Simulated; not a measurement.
# Ge4Pt4Se4, r2SCAN: a self-consistent calculation at fixed positions

Program: an electronic-structure code (development build), plane waves with its own PAW datasets. The cell is a slab in vacuum. It was generated, and needn't be a real material.

## Input

Lengths are in Å, energies in eV and positions fractional. Keys for the starting density, mixing and convergence are left out.

```yaml
crystal:
  lattice:
    - [6.069849, 0.0, 0.0]
    - [0.336014, 6.117763, 0.0]
    - [0.0, 0.0, 14.080034]
  atoms:
    - { symbol: Ge, position: [0.379438, 0.163891, 0.410404] }
    - { symbol: Ge, position: [0.614154, 0.859645, 0.172635] }
    - { symbol: Ge, position: [0.117093, 0.122138, 0.17124] }
    - { symbol: Ge, position: [0.874533, 0.882219, 0.378417] }
    - { symbol: Pt, position: [0.988393, 0.811805, 0.099405] }
    - { symbol: Pt, position: [0.00562, 0.272286, 0.324044] }
    - { symbol: Pt, position: [0.512562, 0.75045, 0.337221] }
    - { symbol: Pt, position: [0.497615, 0.291759, 0.112772] }
    - { symbol: Se, position: [0.599516, 0.359366, 0.282993] }
    - { symbol: Se, position: [0.399974, 0.589997, 0.05371] }
    - { symbol: Se, position: [0.835771, 0.358768, 0.058242] }
    - { symbol: Se, position: [0.060044, 0.581406, 0.269061] }
kpoints:
  mp_grid: { grid: [3, 3, 1], shift: [0.5, 0.5, 0.0] }
magnetization:
  spin_polarized: false
scf:
  occupations: { method: methfessel_paxton, width: 0.0128 }
  lower_state_search: "off"
hamiltonian:
  pseudopotentials: { kind: paw }
  xc: r2scan
basis:
  ecutwfc: 500
```

## Result

- Free energy: -89266.9123 eV per cell, -7438.9094 eV per atom (its zero depends on the PAW datasets)
- Energy extrapolated to zero smearing: -89266.9120 eV per cell
- Valence electrons: 192
- k-points at the start of the run: 5
- Spin: not polarised

Electrons near each atom are the smooth valence density's integral over a sphere (radii in Å: Ge 1.40, Pt 1.40, Se 1.40). The spheres may overlap, only waves up to 11 Å⁻¹ are summed, and the values aren't ionic charges.

| Atom | Electrons |
|---|---|
| Ge 1 | 12.64 |
| Ge 2 | 12.80 |
| Ge 3 | 13.06 |
| Ge 4 | 12.76 |
| Pt 5 | 16.91 |
| Pt 6 | 17.43 |
| Pt 7 | 16.96 |
| Pt 8 | 17.53 |
| Se 9 | 15.14 |
| Se 10 | 15.47 |
| Se 11 | 15.14 |
| Se 12 | 15.51 |

Long-wave Fourier components of the smooth valence density, as its integral over the cell times exp(-iG·r), in electrons:

| h k l | d, Å | Re | Im |
|---|---|---|---|
| 0 0 1 | 14.080 | 26.3 | -135 |
| 0 0 2 | 7.040 | -23.1 | -10.5 |
| 0 1 0 | 6.118 | -10.4 | -9.31 |
| 1 0 0 | 6.061 | -2.94 | 8.69 |
| 0 1 1 | 5.611 | -23.6 | 5.47 |
| 0 1 -1 | 5.611 | -11.6 | -4.05 |
| 1 0 1 | 5.567 | 6.92 | 2.16 |
| 1 0 -1 | 5.567 | -6.85 | 4.80 |
| 0 0 3 | 4.693 | 28.3 | -42.4 |
| 0 1 2 | 4.618 | 0.05 | 4.65 |
| 0 1 -2 | 4.618 | 0.97 | -4.07 |
| 1 0 2 | 4.593 | -8.54 | -2.28 |
| 1 0 -2 | 4.593 | -7.92 | -3.48 |
| 1 1 0 | 4.429 | 5.03 | 2.33 |

This state isn't known to be the ground state.
